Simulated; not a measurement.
# Ge2Au2La2, r2SCAN: a self-consistent calculation at fixed positions

Program: an electronic-structure code (development build), plane waves with its own PAW datasets. The cell is a known structure type with other elements put in, at an estimated volume. It was generated, and needn't be a real material.

## Input

Lengths are in Å, energies in eV and positions fractional. Keys for the starting density, mixing and convergence are left out.

```yaml
crystal:
  lattice:
    - [4.529201, 0.0, 0.0]
    - [-2.2646, 3.922405, 0.0]
    - [0.0, 0.0, 7.482269]
  atoms:
    - { symbol: Ge, position: [0.3333, 0.6667, 0.48] }
    - { symbol: Ge, position: [0.6666, 0.3333, 0.98] }
    - { symbol: Au, position: [0.3333, 0.6667, 0.046] }
    - { symbol: Au, position: [0.6666, 0.3333, 0.546] }
    - { symbol: La, position: [0.0, 0.0, 0.0] }
    - { symbol: La, position: [0.0, 0.0, 0.5] }
kpoints:
  mp_grid: { grid: [5, 5, 3], shift: [0.0, 0.0, 0.0] }
magnetization:
  spin_polarized: false
scf:
  occupations: { method: tetrahedron }
  lower_state_search: "off"
hamiltonian:
  pseudopotentials: { kind: paw }
  xc: r2scan
basis:
  ecutwfc: 500
```

## Result

- Free energy: -47456.6417 eV per cell, -7909.4403 eV per atom (its zero depends on the PAW datasets)
- Valence electrons: 88
- k-points at the start of the run: 24
- Spin: not polarised

Electrons near each atom are the smooth valence density's integral over a sphere (radii in Å: Ge 1.40, Au 1.40, La 1.40). The spheres may overlap, only waves up to 11 Å⁻¹ are summed, and the values aren't ionic charges.

| Atom | Electrons |
|---|---|
| Ge 1 | 13.35 |
| Ge 2 | 13.35 |
| Au 3 | 18.30 |
| Au 4 | 18.30 |
| La 5 | 8.82 |
| La 6 | 8.82 |

Long-wave Fourier components of the smooth valence density, as its integral over the cell times exp(-iG·r), in electrons:

| h k l | d, Å | Re | Im |
|---|---|---|---|
| 0 1 0 | 3.922 | -13.7 | 0.00 |
| 1 0 0 | 3.922 | -13.7 | -0.01 |
| 1 -1 0 | 3.922 | -13.7 | -0.01 |
| 0 0 2 | 3.741 | 55.6 | -9.64 |
| 0 1 1 | 3.474 | 8.75 | 3.82 |
| 0 1 -1 | 3.474 | -8.75 | 3.82 |
| 1 0 1 | 3.474 | -8.75 | -3.83 |
| 1 0 -1 | 3.474 | 8.75 | -3.82 |
| 1 -1 1 | 3.474 | 8.75 | 3.83 |
| 1 -1 -1 | 3.474 | -8.75 | 3.82 |
| 0 1 2 | 2.707 | -10.9 | 3.51 |
| 0 1 -2 | 2.707 | -10.9 | -3.51 |
| 1 0 2 | 2.707 | -10.9 | 3.50 |
| 1 0 -2 | 2.707 | -10.9 | -3.52 |

This state isn't known to be the ground state.
